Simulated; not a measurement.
# Os2Si2Sm, PBE +U with spin-orbit coupling: a self-consistent calculation at fixed positions

Program: an electronic-structure code (development build), plane waves with its own PAW datasets. The cell is strained, with displaced atoms. It was generated, and needn't be a real material.

## Input

Lengths are in Å, energies in eV and positions fractional. Keys for the starting density, mixing and convergence are left out.

```yaml
crystal:
  lattice:
    - [-0.021277, 4.250266, 0.004703]
    - [4.241446, -0.021277, 0.008543]
    - [2.099982, 2.108934, -4.964306]
  atoms:
    - { symbol: Os, position: [0.704148, 0.232943, 0.516432] }
    - { symbol: Os, position: [0.256064, 0.666356, 0.498875] }
    - { symbol: Si, position: [0.427608, 0.39278, 0.258669] }
    - { symbol: Si, position: [0.667879, 0.612062, 0.740141] }
    - { symbol: Sm, position: [0.97421, 0.988771, 0.997711] }
kpoints:
  mp_grid: { grid: [5, 5, 4], shift: [0.5, 0.0, 0.5] }
magnetization:
  noncollinear: true
  spin_orbit: true
scf:
  occupations: { method: fermi_dirac }
hamiltonian:
  pseudopotentials: { kind: paw_fr }
  xc: pbe
  hubbard:
    projectors: all-electron-ortho-atomic
    sites: [{ species: Sm, l: f, u_eff: 7.61 }]
basis:
  ecutwfc: 420
```

## Result

- Free energy: -32347.6103 eV per cell, -6469.5221 eV per atom (its zero depends on the PAW datasets)
- Energy extrapolated to zero smearing: -32347.5532 eV per cell
- Valence electrons: 56
- k-points at the start of the run: 50
- Spin: spinor wavefunctions, with every site's spin moment under 0.01 μB

Electrons near each atom are the smooth valence density's integral over a sphere (radii in Å: Os 1.40, Si 1.40, Sm 1.40). The spheres may overlap, only waves up to 11 Å⁻¹ are summed, and the values aren't ionic charges.

| Atom | Electrons |
|---|---|
| Os 1 | 15.14 |
| Os 2 | 15.21 |
| Si 3 | 4.55 |
| Si 4 | 3.96 |
| Sm 5 | 13.85 |

Eigenvalues of the Hubbard occupation matrices (spin and orbital together):

- Sm 5 4f: 0.00 0.00 0.00 0.00 0.00 0.00 0.00 0.00 0.93 0.93 0.97 0.97 0.97 0.97

Long-wave Fourier components of the smooth valence density, as the integral over the cell of the density times exp(-iG·r), in electrons:

| h k l | d, Å | Re | Im |
|---|---|---|---|
| 0 0 1 | 4.971 | -13.6 | 1.40 |
| 1 0 0 | 3.911 | 4.40 | 2.12 |
| 0 1 0 | 3.907 | 3.40 | -0.68 |
| 1 0 1 | 3.905 | 10.8 | 2.85 |
| 0 1 1 | 3.895 | 14.4 | 2.55 |
| 1 -1 0 | 3.017 | -5.79 | 3.42 |
| 1 1 1 | 2.987 | -6.15 | -5.60 |
| 0 1 -1 | 2.616 | 10.8 | 1.26 |
| 1 0 -1 | 2.616 | 11.8 | 1.40 |
| 1 0 2 | 2.611 | 7.68 | 1.02 |
| 0 1 2 | 2.606 | 3.94 | -0.39 |
| 1 -1 1 | 2.581 | 21.5 | -2.62 |
| 1 -1 -1 | 2.578 | 20.9 | -1.35 |
| 1 1 0 | 2.566 | 21.0 | 8.19 |

A later search on this cell and these settings reached a lower state, so the state above isn't the ground state. An open f shell has many self-consistent states, and a run often ends in a higher one.
